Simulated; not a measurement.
# Li2K2Se2, r2SCAN: a self-consistent calculation at fixed positions

Program: an electronic-structure code (development build), plane waves with its own PAW datasets. The cell is strained, with displaced atoms. It was generated, and needn't be a real material.

## Input

Lengths are in Å, energies in eV and positions fractional. Keys for the starting density, mixing and convergence are left out.

```yaml
crystal:
  lattice:
    - [4.426668, 0.026442, -0.010167]
    - [0.026442, 4.374726, -0.099885]
    - [-0.016298, -0.160122, 7.387877]
  atoms:
    - { symbol: Li, position: [0.735684, 0.253944, 0.004993] }
    - { symbol: Li, position: [0.255138, 0.750776, 0.998468] }
    - { symbol: K, position: [0.256623, 0.235995, 0.645428] }
    - { symbol: K, position: [0.743946, 0.759424, 0.352188] }
    - { symbol: Se, position: [0.250577, 0.248701, 0.199373] }
    - { symbol: Se, position: [0.746991, 0.749651, 0.801753] }
kpoints:
  mp_grid: { grid: [4, 4, 3], shift: [0.5, 0.5, 0.0] }
magnetization:
  spin_polarized: false
scf:
  occupations: { method: fermi_dirac }
  lower_state_search: "off"
hamiltonian:
  pseudopotentials: { kind: paw }
  xc: r2scan
basis:
  ecutwfc: 500
```

## Result

- Free energy: -14459.8774 eV per cell, -2409.9796 eV per atom (its zero depends on the PAW datasets)
- Energy extrapolated to zero smearing: -14459.8774 eV per cell
- Valence electrons: 56
- k-points at the start of the run: 24
- Spin: not polarised

Electrons near each atom are the smooth valence density's integral over a sphere (radii in Å: Li 1.40, K 1.40, Se 1.40). The spheres may overlap, only waves up to 11 Å⁻¹ are summed, and the values aren't ionic charges.

| Atom | Electrons |
|---|---|
| Li 1 | 2.72 |
| Li 2 | 2.72 |
| K 3 | 7.86 |
| K 4 | 7.86 |
| Se 5 | 15.12 |
| Se 6 | 15.11 |

Long-wave Fourier components of the smooth valence density, as the integral over the cell of the density times exp(-iG·r), in electrons:

| h k l | d, Å | Re | Im |
|---|---|---|---|
| 0 0 1 | 7.382 | 5.31 | -0.16 |
| 1 0 0 | 4.426 | -1.10 | -0.01 |
| 0 1 0 | 4.371 | 0.99 | 0.01 |
| 0 1 -1 | 3.837 | 13.9 | 0.14 |
| 1 0 -1 | 3.803 | 14.2 | 0.34 |
| 1 0 1 | 3.789 | -14.3 | -0.04 |
| 0 0 2 | 3.691 | -19.1 | 0.01 |
| 0 1 1 | 3.690 | -14.8 | 0.16 |
| 1 1 0 | 3.129 | -29.3 | -0.37 |
| 1 -1 0 | 3.092 | 28.9 | -0.28 |
| 1 1 -1 | 2.917 | 2.41 | 0.00 |
| 0 1 -2 | 2.884 | 22.0 | 0.15 |
| 1 -1 1 | 2.881 | -2.21 | -0.09 |
| 1 1 1 | 2.846 | 3.23 | 0.08 |

This state isn't known to be the ground state.
